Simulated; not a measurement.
# K4Zr2, a composed functional: a self-consistent calculation at fixed positions

Program: an electronic-structure code (development build), plane waves with its own PAW datasets. The cell is strained, with displaced atoms. It was generated, and needn't be a real material.

## Input

Lengths are in Å, energies in eV and positions fractional. Keys for the starting density, mixing and convergence are left out.

```yaml
crystal:
  lattice:
    - [3.337878, 5.852643, -0.047182]
    - [3.128727, -5.731767, -0.045272]
    - [0.097497, 0.001165, -6.908252]
  atoms:
    - { symbol: K, position: [0.694202, 0.375805, 0.743018] }
    - { symbol: K, position: [0.316381, 0.630511, 0.219459] }
    - { symbol: Zr, position: [0.340314, 0.651496, 0.772672] }
    - { symbol: Zr, position: [0.695208, 0.37392, 0.289731] }
    - { symbol: K, position: [0.017983, 0.997092, 0.019257] }
    - { symbol: K, position: [0.968893, 0.998695, 0.482446] }
kpoints:
  mp_grid: { grid: [3, 3, 3], shift: [0.0, 0.5, 0.0] }
magnetization:
  spin_polarized: false
scf:
  occupations: { method: fermi_dirac, width: 0.0927 }
  lower_state_search: "off"
hamiltonian:
  pseudopotentials: { kind: paw }
  xc: { exchange: r2scan, correlation: pbesol }
basis:
  ecutwfc: 500
```

## Result

- Free energy: -14577.2796 eV per cell, -2429.5466 eV per atom (its zero depends on the PAW datasets)
- Energy extrapolated to zero smearing: -14577.1679 eV per cell
- Valence electrons: 60
- k-points at the start of the run: 14
- Spin: not polarised

Electrons near each atom are the smooth valence density's integral over a sphere (radii in Å: K 1.40, Zr 1.40). The spheres may overlap, only waves up to 11 Å⁻¹ are summed, and the values aren't ionic charges.

| Atom | Electrons |
|---|---|
| K 1 | 7.88 |
| K 2 | 7.89 |
| Zr 3 | 9.75 |
| Zr 4 | 9.76 |
| K 5 | 7.85 |
| K 6 | 7.85 |

Long-wave Fourier components of the smooth valence density, as its integral over the cell times exp(-iG·r), in electrons:

| h k l | d, Å | Re | Im |
|---|---|---|---|
| 0 0 1 | 6.906 | 0.06 | -1.44 |
| 1 -1 0 | 5.789 | 0.68 | 0.73 |
| 1 0 0 | 5.733 | 0.48 | 1.74 |
| 0 1 0 | 5.556 | -7.88 | 1.37 |
| 1 0 1 | 4.466 | 2.21 | -9.10 |
| 1 -1 -1 | 4.438 | 3.03 | 3.54 |
| 1 -1 1 | 4.436 | -2.77 | 0.95 |
| 0 1 1 | 4.382 | -2.79 | 2.62 |
| 1 0 -1 | 4.358 | -2.64 | -3.37 |
| 0 1 -1 | 4.278 | 2.85 | 4.35 |
| 0 0 2 | 3.453 | -11.4 | 2.40 |
| 2 -1 0 | 3.368 | 34.2 | -1.69 |
| 1 -2 0 | 3.261 | 32.7 | 0.83 |
| 1 1 0 | 3.231 | 32.3 | -2.25 |

This state isn't known to be the ground state.
